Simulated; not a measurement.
# As2Fe2Na2, PBE: a self-consistent calculation at fixed positions

Program: an electronic-structure code (development build), plane waves with its own PAW datasets. The cell is a known structure type with other elements put in, then strained and with its atoms displaced. It was generated, and needn't be a real material.

## Input

Lengths are in Å, energies in eV and positions fractional. Keys for the starting density, mixing and convergence are left out.

```yaml
crystal:
  lattice:
    - [4.169015, -0.005516, 0.020441]
    - [-0.005516, 4.170982, 0.006685]
    - [0.034393, 0.011247, 6.992644]
  atoms:
    - { symbol: As, position: [0.015684, 0.484551, 0.24425] }
    - { symbol: As, position: [0.453946, 0.99309, 0.815796] }
    - { symbol: Fe, position: [0.085143, 0.966204, 0.997611] }
    - { symbol: Fe, position: [0.518859, 0.492949, 0.987297] }
    - { symbol: Na, position: [0.979333, 0.534205, 0.65752] }
    - { symbol: Na, position: [0.547432, 0.007353, 0.392905] }
kpoints:
  mp_grid: { grid: [4, 4, 3], shift: [0.0, 0.5, 0.0] }
magnetization:
  spin_polarized: false
scf:
  occupations: { method: fermi_dirac }
  lower_state_search: "off"
hamiltonian:
  pseudopotentials: { kind: paw }
  xc: pbe
basis:
  ecutwfc: 420
```

## Result

- Free energy: -21645.0812 eV per cell, -3607.5135 eV per atom (its zero depends on the PAW datasets)
- Energy extrapolated to zero smearing: -21644.9808 eV per cell
- Valence electrons: 80
- k-points at the start of the run: 24
- Spin: not polarised

Electrons near each atom are the smooth valence density's integral over a sphere (radii in Å: As 1.40, Fe 1.40, Na 1.40). The spheres may overlap, only waves up to 11 Å⁻¹ are summed, and the values aren't ionic charges.

| Atom | Electrons |
|---|---|
| As 1 | 13.93 |
| As 2 | 14.62 |
| Fe 3 | 15.87 |
| Fe 4 | 15.47 |
| Na 5 | 8.33 |
| Na 6 | 8.27 |

Long-wave Fourier components of the smooth valence density, as its integral over the cell times exp(-iG·r), in electrons:

| h k l | d, Å | Re | Im |
|---|---|---|---|
| 0 0 1 | 6.992 | 24.9 | 2.01 |
| 0 1 0 | 4.171 | -0.07 | 2.83 |
| 1 0 0 | 4.169 | -1.06 | -6.71 |
| 1 0 1 | 3.596 | -1.77 | -20.0 |
| 0 1 1 | 3.587 | -0.87 | 12.0 |
| 0 1 -1 | 3.577 | 5.15 | -8.60 |
| 1 0 -1 | 3.565 | -6.42 | 3.18 |
| 0 0 2 | 3.496 | 4.70 | 10.2 |
| 1 -1 0 | 2.953 | -12.6 | -10.7 |
| 1 1 0 | 2.945 | -10.1 | -4.93 |
| 1 -1 1 | 2.724 | 29.6 | -9.38 |
| 1 1 1 | 2.723 | 29.1 | -6.77 |
| 1 -1 -1 | 2.715 | 15.6 | -10.7 |
| 1 1 -1 | 2.705 | 21.3 | -8.13 |

This state isn't known to be the ground state.
